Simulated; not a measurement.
# CsCdBr3Cl, PBE: a self-consistent calculation at fixed positions

Program: an electronic-structure code (development build), plane waves with its own PAW datasets. The cell is a crystal's, with a point defect. It was generated, and needn't be a real material.

## Input

Lengths are in Å, energies in eV and positions fractional. Keys for the starting density, mixing and convergence are left out.

```yaml
crystal:
  lattice:
    - [5.701009, 0.013916, -0.122986]
    - [0.013916, 5.586099, 0.020675]
    - [-0.122986, 0.020675, 5.683771]
  atoms:
    - { symbol: Cs, position: [0.024122, 0.97327, 0.991111] }
    - { symbol: Cd, position: [0.502107, 0.48002, 0.478272] }
    - { symbol: Br, position: [0.001325, 0.46068, 0.485335] }
    - { symbol: Br, position: [0.501932, 0.018497, 0.49692] }
    - { symbol: Br, position: [0.460604, 0.506697, 0.966488] }
    - { symbol: Cl, position: [0.189559, 0.765269, 0.498129] }
kpoints:
  mp_grid: { grid: [3, 3, 3], shift: [0.5, 0.0, 0.5] }
magnetization:
  spin_polarized: false
scf:
  occupations: { method: fermi_dirac }
  lower_state_search: "off"
hamiltonian:
  pseudopotentials: { kind: paw }
  xc: pbe
basis:
  ecutwfc: 420
```

## Result

- Free energy: -23355.6385 eV per cell, -3892.6064 eV per atom (its zero depends on the PAW datasets)
- Energy extrapolated to zero smearing: -23355.6268 eV per cell
- Valence electrons: 57
- k-points at the start of the run: 14
- Spin: not polarised

Electrons near each atom are the smooth valence density's integral over a sphere (radii in Å: Cs 1.40, Cd 1.40, Br 1.40, Cl 1.28). The spheres may overlap, only waves up to 11 Å⁻¹ are summed, and the values aren't ionic charges.

| Atom | Electrons |
|---|---|
| Cs 1 | 6.69 |
| Cd 2 | 18.80 |
| Br 3 | 6.44 |
| Br 4 | 6.24 |
| Br 5 | 6.09 |
| Cl 6 | 6.69 |

Long-wave Fourier components of the smooth valence density, as its integral over the cell times exp(-iG·r), in electrons:

| h k l | d, Å | Re | Im |
|---|---|---|---|
| 1 0 0 | 5.697 | -14.7 | -7.34 |
| 0 0 1 | 5.680 | -22.2 | -1.55 |
| 0 1 0 | 5.586 | -16.0 | 2.73 |
| 1 0 -1 | 4.112 | 14.2 | 1.17 |
| 1 1 0 | 3.999 | 20.7 | 3.55 |
| 0 1 1 | 3.998 | 14.7 | 1.57 |
| 1 -1 0 | 3.978 | 11.6 | -3.93 |
| 0 1 -1 | 3.968 | 15.4 | -1.94 |
| 1 0 1 | 3.938 | 14.5 | 3.48 |
| 1 -1 -1 | 3.314 | 2.98 | 3.76 |
| 1 1 -1 | 3.309 | -4.45 | -0.87 |
| 1 1 1 | 3.232 | -4.63 | -2.31 |
| 1 -1 1 | 3.205 | 1.67 | 2.37 |
| 2 0 0 | 2.849 | 20.6 | -2.28 |

This state isn't known to be the ground state.
